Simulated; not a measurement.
# Ba4Hg2, r2SCAN: a self-consistent calculation at fixed positions

Program: an electronic-structure code (development build), plane waves with its own PAW datasets. The cell is strained, with displaced atoms. It was generated, and needn't be a real material.

## Input

Lengths are in Å, energies in eV and positions fractional. Keys for the starting density, mixing and convergence are left out.

```yaml
crystal:
  lattice:
    - [0.005604, 8.247069, 0.009393]
    - [3.938511, 0.002802, 0.00901]
    - [1.954362, 2.054676, -7.763604]
  atoms:
    - { symbol: Ba, position: [0.190199, 0.372302, 0.248826] }
    - { symbol: Ba, position: [0.681034, 0.34147, 0.262708] }
    - { symbol: Ba, position: [0.316632, 0.653003, 0.732131] }
    - { symbol: Ba, position: [0.820342, 0.62803, 0.737414] }
    - { symbol: Hg, position: [0.994707, 0.996863, 0.005878] }
    - { symbol: Hg, position: [0.497702, 0.997923, 0.01022] }
kpoints:
  mp_grid: { grid: [3, 5, 3], shift: [0.0, 0.0, 0.0] }
magnetization:
  spin_polarized: false
scf:
  occupations: { method: cold, width: 0.0147 }
  lower_state_search: "off"
hamiltonian:
  pseudopotentials: { kind: paw }
  xc: r2scan
basis:
  ecutwfc: 500
```

## Result

- Free energy: -51515.8720 eV per cell, -8585.9787 eV per atom (its zero depends on the PAW datasets)
- Energy extrapolated to zero smearing: -51515.8718 eV per cell
- Valence electrons: 80
- k-points at the start of the run: 23
- Spin: not polarised

Electrons near each atom are the smooth valence density's integral over a sphere (radii in Å: Ba 1.40, Hg 1.40). The spheres may overlap, only waves up to 11 Å⁻¹ are summed, and the values aren't ionic charges.

| Atom | Electrons |
|---|---|
| Ba 1 | 7.37 |
| Ba 2 | 7.36 |
| Ba 3 | 7.35 |
| Ba 4 | 7.35 |
| Hg 5 | 18.64 |
| Hg 6 | 18.65 |

Long-wave Fourier components of the smooth valence density, as its integral over the cell times exp(-iG·r), in electrons:

| h k l | d, Å | Re | Im |
|---|---|---|---|
| 1 0 0 | 7.976 | -0.27 | 0.08 |
| 0 0 1 | 7.770 | 35.0 | -1.95 |
| 1 0 1 | 6.445 | 0.24 | 1.03 |
| 1 0 -1 | 4.969 | 0.43 | -0.92 |
| 2 0 0 | 3.988 | 16.7 | 1.81 |
| 2 0 1 | 3.983 | 16.2 | -0.13 |
| 1 0 2 | 3.906 | -0.88 | 1.02 |
| 0 0 2 | 3.885 | 10.2 | -4.18 |
| 0 1 0 | 3.822 | 17.6 | 0.38 |
| 0 1 1 | 3.814 | 15.6 | -1.54 |
| 1 1 1 | 3.531 | 1.09 | 0.69 |
| 1 -1 0 | 3.530 | -1.22 | 0.11 |
| 1 1 0 | 3.368 | 0.40 | 0.79 |
| 1 -1 -1 | 3.357 | -0.29 | 0.16 |

This state isn't known to be the ground state.
